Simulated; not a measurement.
# KCsS2Cl8, LDA: a self-consistent calculation at fixed positions

Program: an electronic-structure code (development build), plane waves with its own PAW datasets. The cell is disordered. It was generated, and needn't be a real material.

## Input

Lengths are in Å, energies in eV and positions fractional. Keys for the starting density, mixing and convergence are left out.

```yaml
crystal:
  lattice:
    - [7.546698, 1.02723, 1.338187]
    - [-0.291278, 6.509573, -0.163816]
    - [-0.216519, -0.893399, 6.860894]
  atoms:
    - { symbol: K, position: [0.796672, 0.60964, 0.27068] }
    - { symbol: Cs, position: [0.088062, 0.114278, 0.668454] }
    - { symbol: S, position: [0.414331, 0.391836, 0.411728] }
    - { symbol: S, position: [0.084699, 0.186206, 0.180307] }
    - { symbol: Cl, position: [0.383617, 0.804179, 0.267537] }
    - { symbol: Cl, position: [0.302452, 0.455854, 0.071887] }
    - { symbol: Cl, position: [0.429712, 0.61736, 0.764743] }
    - { symbol: Cl, position: [0.746167, 0.994598, 0.018814] }
    - { symbol: Cl, position: [0.408213, 0.053435, 0.003012] }
    - { symbol: Cl, position: [0.636528, 0.319816, 0.86622] }
    - { symbol: Cl, position: [0.717936, 0.153, 0.396322] }
    - { symbol: Cl, position: [0.550727, 0.941638, 0.63429] }
kpoints:
  mp_grid: { grid: [3, 3, 3], shift: [0.5, 0.5, 0.5] }
magnetization:
  spin_polarized: false
scf:
  occupations: { method: gaussian, width: 0.134 }
  lower_state_search: "off"
hamiltonian:
  pseudopotentials: { kind: paw }
  xc: lda
basis:
  ecutwfc: 420
```

## Result

- Free energy: -17091.9885 eV per cell, -1424.3324 eV per atom (its zero depends on the PAW datasets)
- Energy extrapolated to zero smearing: -17091.9266 eV per cell
- Valence electrons: 86
- k-points at the start of the run: 14
- Spin: not polarised

Electrons near each atom are the smooth valence density's integral over a sphere (radii in Å: K 1.40, Cs 1.40, S 1.32, Cl 1.28). The spheres may overlap, only waves up to 11 Å⁻¹ are summed, and the values aren't ionic charges.

| Atom | Electrons |
|---|---|
| K 1 | 7.79 |
| Cs 2 | 6.67 |
| S 3 | 4.79 |
| S 4 | 4.89 |
| Cl 5 | 6.02 |
| Cl 6 | 6.02 |
| Cl 7 | 5.97 |
| Cl 8 | 6.04 |
| Cl 9 | 6.00 |
| Cl 10 | 6.05 |
| Cl 11 | 6.03 |
| Cl 12 | 6.03 |

Long-wave Fourier components of the smooth valence density, as its integral over the cell times exp(-iG·r), in electrons:

| h k l | d, Å | Re | Im |
|---|---|---|---|
| 1 0 0 | 7.630 | -20.6 | 1.37 |
| 0 0 1 | 6.775 | 6.15 | -6.94 |
| 0 1 0 | 6.406 | 7.44 | -9.34 |
| 1 0 1 | 5.456 | -0.22 | -8.01 |
| 1 1 0 | 5.183 | 2.60 | -1.86 |
| 0 1 -1 | 5.092 | -2.97 | -7.58 |
| 1 0 -1 | 4.749 | -3.79 | 2.07 |
| 1 -1 0 | 4.669 | 1.78 | 10.1 |
| 0 1 1 | 4.314 | 2.78 | 2.65 |
| 1 -1 1 | 4.276 | -1.99 | 0.34 |
| 1 1 -1 | 4.196 | -1.94 | -2.04 |
| 1 1 1 | 4.041 | -2.23 | 11.4 |
| 2 0 0 | 3.815 | -4.03 | 4.81 |
| 2 0 1 | 3.541 | 5.48 | 16.1 |

This state isn't known to be the ground state.
